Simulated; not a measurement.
# CdCl2, PBE: a self-consistent calculation at fixed positions

Program: an electronic-structure code (development build), plane waves with its own PAW datasets. The cell is disordered. It was generated, and needn't be a real material.

## Input

Lengths are in Å, energies in eV and positions fractional. Keys for the starting density, mixing and convergence are left out.

```yaml
crystal:
  lattice:
    - [4.417985, 0.667998, -0.624801]
    - [0.494687, 4.073865, 0.7946]
    - [-0.211665, -0.210423, 4.493415]
  atoms:
    - { symbol: Cd, position: [0.458136, 0.048836, 0.419455] }
    - { symbol: Cl, position: [0.706714, 0.407449, 0.924573] }
    - { symbol: Cl, position: [0.10528, 0.805404, 0.882066] }
kpoints:
  mp_grid: { grid: [4, 5, 4], shift: [0.0, 0.5, 0.5] }
magnetization:
  spin_polarized: false
scf:
  occupations: { method: fermi_dirac }
  lower_state_search: "off"
hamiltonian:
  pseudopotentials: { kind: paw }
  xc: pbe
basis:
  ecutwfc: 420
```

## Result

- Free energy: -10413.7322 eV per cell, -3471.2441 eV per atom (its zero depends on the PAW datasets)
- Energy extrapolated to zero smearing: -10413.7010 eV per cell
- Valence electrons: 34
- k-points at the start of the run: 40
- Spin: not polarised

Electrons near each atom are the smooth valence density's integral over a sphere (radii in Å: Cd 1.40, Cl 1.28). The spheres may overlap, only waves up to 11 Å⁻¹ are summed, and the values aren't ionic charges.

| Atom | Electrons |
|---|---|
| Cd 1 | 18.34 |
| Cl 2 | 6.10 |
| Cl 3 | 6.10 |

Long-wave Fourier components of the smooth valence density, as its integral over the cell times exp(-iG·r), in electrons:

| h k l | d, Å | Re | Im |
|---|---|---|---|
| 0 0 1 | 4.338 | -5.78 | -2.02 |
| 1 0 0 | 4.267 | -12.9 | -2.43 |
| 0 1 0 | 3.989 | 12.5 | -2.87 |
| 1 0 -1 | 3.471 | 15.6 | -3.55 |
| 1 1 0 | 3.404 | -7.85 | 0.12 |
| 0 1 1 | 3.265 | -17.2 | -2.59 |
| 1 0 1 | 2.740 | 10.0 | 11.2 |
| 1 1 -1 | 2.706 | 14.6 | -9.79 |
| 0 1 -1 | 2.690 | -8.86 | 10.0 |
| 1 1 1 | 2.651 | 14.5 | 7.54 |
| 1 -1 0 | 2.588 | -11.9 | -11.8 |
| 1 -1 -1 | 2.539 | 7.76 | -2.41 |
| 0 0 2 | 2.169 | 6.59 | 11.8 |
| 1 0 -2 | 2.145 | -7.27 | 6.80 |

This state isn't known to be the ground state.
